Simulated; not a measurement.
# Ga2O8Cs4Na2, a composed functional: a self-consistent calculation at fixed positions

Program: an electronic-structure code (development build), plane waves with its own PAW datasets. The cell is a known structure type with other elements put in, at an estimated volume. It was generated, and needn't be a real material.

## Input

Lengths are in Å, energies in eV and positions fractional. Keys for the starting density, mixing and convergence are left out.

```yaml
crystal:
  lattice:
    - [8.588827, 0.0, 0.0]
    - [0.0, 6.38819, 0.0]
    - [-0.291769, 0.0, 6.280182]
  atoms:
    - { symbol: Ga, position: [0.2422, 0.25, 0.2907] }
    - { symbol: Ga, position: [0.7578, 0.75, 0.7093] }
    - { symbol: O, position: [0.4471, 0.25, 0.3004] }
    - { symbol: O, position: [0.5529, 0.75, 0.6996] }
    - { symbol: Cs, position: [0.5038, 0.25, 0.7994] }
    - { symbol: Cs, position: [0.4962, 0.75, 0.2006] }
    - { symbol: O, position: [0.1756, 0.25, 0.5503] }
    - { symbol: O, position: [0.8244, 0.75, 0.4497] }
    - { symbol: Na, position: [0.0236, 0.25, 0.8673] }
    - { symbol: Na, position: [0.9764, 0.75, 0.1327] }
    - { symbol: O, position: [0.83, 0.529, 0.8486] }
    - { symbol: O, position: [0.17, 0.029, 0.1514] }
    - { symbol: O, position: [0.17, 0.471, 0.1514] }
    - { symbol: O, position: [0.83, 0.971, 0.8486] }
    - { symbol: Cs, position: [0.8149, 0.25, 0.3435] }
    - { symbol: Cs, position: [0.1851, 0.75, 0.6565] }
kpoints:
  mp_grid: { grid: [2, 3, 3], shift: [0.5, 0.0, 0.0] }
magnetization:
  spin_polarized: false
scf:
  occupations: { method: fermi_dirac }
  lower_state_search: "off"
hamiltonian:
  pseudopotentials: { kind: paw }
  xc: { exchange: { rpw86: 0.89, rpbe: 0.11 }, correlation: lyp }
basis:
  ecutwfc: 420
```

## Result

- Free energy: -38065.7433 eV per cell, -2379.1090 eV per atom (its zero depends on the PAW datasets)
- Energy extrapolated to zero smearing: -38065.2848 eV per cell
- Valence electrons: 128
- k-points at the start of the run: 6
- Spin: not polarised

Electrons near each atom are the smooth valence density's integral over a sphere (radii in Å: Ga 1.40, O 0.95, Cs 1.40, Na 1.40). The spheres may overlap, only waves up to 11 Å⁻¹ are summed, and the values aren't ionic charges.

| Atom | Electrons |
|---|---|
| Ga 1 | 14.26 |
| Ga 2 | 14.26 |
| O 3 | 5.57 |
| O 4 | 5.57 |
| Cs 5 | 6.65 |
| Cs 6 | 6.65 |
| O 7 | 5.59 |
| O 8 | 5.59 |
| Na 9 | 8.31 |
| Na 10 | 8.31 |
| O 11 | 5.58 |
| O 12 | 5.58 |
| O 13 | 5.58 |
| O 14 | 5.58 |
| Cs 15 | 6.65 |
| Cs 16 | 6.65 |

Long-wave Fourier components of the smooth valence density, as its integral over the cell times exp(-iG·r), in electrons:

| h k l | d, Å | Re | Im |
|---|---|---|---|
| 1 0 0 | 8.580 | 14.3 | 0.00 |
| 0 0 1 | 6.280 | 0.62 | 0.00 |
| 1 0 -1 | 5.184 | 35.9 | 0.00 |
| 1 1 0 | 5.124 | -30.4 | 0.00 |
| 1 -1 0 | 5.124 | 30.4 | 0.00 |
| 1 0 1 | 4.959 | -18.3 | 0.00 |
| 0 1 1 | 4.479 | -18.0 | 0.00 |
| 0 1 -1 | 4.479 | 18.0 | 0.00 |
| 2 0 0 | 4.290 | -12.5 | 0.00 |
| 1 1 -1 | 4.025 | -0.21 | 0.00 |
| 1 -1 -1 | 4.025 | 0.21 | 0.00 |
| 1 1 1 | 3.917 | 14.6 | 0.00 |
| 1 -1 1 | 3.917 | -14.6 | 0.00 |
| 2 0 -1 | 3.621 | 15.5 | 0.00 |

This state isn't known to be the ground state.
